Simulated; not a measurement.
# Os4In4Br4, r2SCAN: a self-consistent calculation at fixed positions

Program: an electronic-structure code (development build), plane waves with its own PAW datasets. The cell is a known structure type with other elements put in, at an estimated volume. It was generated, and needn't be a real material.

## Input

Lengths are in Å, energies in eV and positions fractional. Keys for the starting density, mixing and convergence are left out.

```yaml
crystal:
  lattice:
    - [6.71594829, 0.0, 0.0]
    - [0.0, 6.9233666, 0.0]
    - [3.18293018, 0.0, 6.7551665]
  atoms:
    - { symbol: Os, position: [0.7758, 0.1308, 0.4414] }
    - { symbol: Os, position: [0.7242, 0.6308, 0.0586] }
    - { symbol: Os, position: [0.2242, 0.8692, 0.5586] }
    - { symbol: Os, position: [0.2758, 0.3692, 0.9414] }
    - { symbol: In, position: [0.8575, 0.3006, 0.1181] }
    - { symbol: In, position: [0.6425, 0.8006, 0.3819] }
    - { symbol: In, position: [0.1425, 0.6994, 0.8819] }
    - { symbol: In, position: [0.3575, 0.1994, 0.6181] }
    - { symbol: Br, position: [0.767, 0.1026, 0.9163] }
    - { symbol: Br, position: [0.733, 0.6026, 0.5837] }
    - { symbol: Br, position: [0.233, 0.8974, 0.0837] }
    - { symbol: Br, position: [0.267, 0.3974, 0.4163] }
kpoints:
  mp_grid: { grid: [3, 3, 3], shift: [0.0, 0.0, 0.5] }
magnetization:
  spin_polarized: false
scf:
  occupations: { method: cold, width: 0.0118 }
  lower_state_search: "off"
hamiltonian:
  pseudopotentials: { kind: paw }
  xc: r2scan
basis:
  ecutwfc: 500
```

## Result

- Free energy: -79189.8496 eV per cell, -6599.1541 eV per atom (its zero depends on the PAW datasets)
- Energy extrapolated to zero smearing: -79189.8494 eV per cell
- Valence electrons: 144
- k-points at the start of the run: 10
- Spin: not polarised

Electrons near each atom are the smooth valence density's integral over a sphere (radii in Å: Os 1.40, In 1.40, Br 1.40). The spheres may overlap, only waves up to 11 Å⁻¹ are summed, and the values aren't ionic charges.

| Atom | Electrons |
|---|---|
| Os 1 | 14.65 |
| Os 2 | 14.65 |
| Os 3 | 14.65 |
| Os 4 | 14.65 |
| In 5 | 11.93 |
| In 6 | 11.93 |
| In 7 | 11.93 |
| In 8 | 11.93 |
| Br 9 | 6.18 |
| Br 10 | 6.18 |
| Br 11 | 6.18 |
| Br 12 | 6.18 |

Long-wave Fourier components of the smooth valence density, as its integral over the cell times exp(-iG·r), in electrons:

| h k l | d, Å | Re | Im |
|---|---|---|---|
| 1 0 1 | 5.951 | 46.1 | 0.00 |
| 0 1 1 | 4.835 | -27.9 | 0.00 |
| 0 1 -1 | 4.835 | -27.9 | 0.00 |
| 1 1 0 | 4.566 | -0.94 | 0.00 |
| 1 -1 0 | 4.566 | -0.94 | 0.00 |
| 1 1 1 | 4.513 | -19.0 | 0.00 |
| 1 -1 1 | 4.513 | 19.0 | 0.00 |
| 1 0 -1 | 3.786 | -15.4 | 0.00 |
| 0 2 0 | 3.462 | -26.1 | 0.00 |
| 0 0 2 | 3.378 | 39.4 | 0.00 |
| 1 1 -1 | 3.321 | 12.2 | 0.00 |
| 1 -1 -1 | 3.321 | -12.2 | 0.00 |
| 1 1 2 | 3.260 | -31.9 | 0.00 |
| 1 -1 2 | 3.260 | -31.9 | 0.00 |

This state isn't known to be the ground state.
